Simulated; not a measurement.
# OsI2, PBE: a self-consistent calculation at fixed positions

Program: an electronic-structure code (development build), plane waves with its own PAW datasets. The cell is a known structure type with other elements put in, at an estimated volume. It was generated, and needn't be a real material.

## Input

Lengths are in Å, energies in eV and positions fractional. Keys for the starting density, mixing and convergence are left out.

```yaml
crystal:
  lattice:
    - [1.992762, 3.451564, 0.0]
    - [-1.992762, 3.451564, 0.0]
    - [0.0, 0.0, 6.692861]
  atoms:
    - { symbol: Os, position: [0.0, 0.0, 0.0] }
    - { symbol: I, position: [0.33333, 0.33334, 0.25] }
    - { symbol: I, position: [0.66667, 0.66666, 0.75] }
kpoints:
  mp_grid: { grid: [5, 5, 3], shift: [0.0, 0.0, 0.5] }
magnetization:
  spin_polarized: false
scf:
  occupations: { method: fermi_dirac }
  lower_state_search: "off"
hamiltonian:
  pseudopotentials: { kind: paw }
  xc: pbe
basis:
  ecutwfc: 420
```

## Result

- Free energy: -26408.3775 eV per cell, -8802.7925 eV per atom (its zero depends on the PAW datasets)
- Energy extrapolated to zero smearing: -26408.3640 eV per cell
- Valence electrons: 50
- k-points at the start of the run: 12
- Spin: not polarised

Electrons near each atom are the smooth valence density's integral over a sphere (radii in Å: Os 1.40, I 1.40). The spheres may overlap, only waves up to 11 Å⁻¹ are summed, and the values aren't ionic charges.

| Atom | Electrons |
|---|---|
| Os 1 | 14.57 |
| I 2 | 15.07 |
| I 3 | 15.07 |

Long-wave Fourier components of the smooth valence density, as the integral over the cell of the density times exp(-iG·r), in electrons:

| h k l | d, Å | Re | Im |
|---|---|---|---|
| 0 0 1 | 6.693 | 14.2 | 0.00 |
| 0 1 0 | 3.452 | -0.90 | 0.00 |
| 1 1 0 | 3.452 | -0.90 | 0.00 |
| 1 0 0 | 3.452 | -0.90 | 0.00 |
| 0 0 2 | 3.346 | -11.8 | 0.00 |
| 0 1 1 | 3.068 | -8.49 | 0.00 |
| 0 1 -1 | 3.068 | 27.0 | 0.00 |
| 1 0 1 | 3.068 | -8.49 | 0.00 |
| 1 0 -1 | 3.068 | 27.0 | 0.00 |
| 1 1 1 | 3.068 | 27.0 | 0.00 |
| 1 1 -1 | 3.068 | -8.49 | 0.00 |
| 0 1 2 | 2.403 | 15.1 | 0.00 |
| 0 1 -2 | 2.403 | 14.9 | 0.00 |
| 1 0 2 | 2.403 | 15.1 | 0.00 |

This state isn't known to be the ground state.
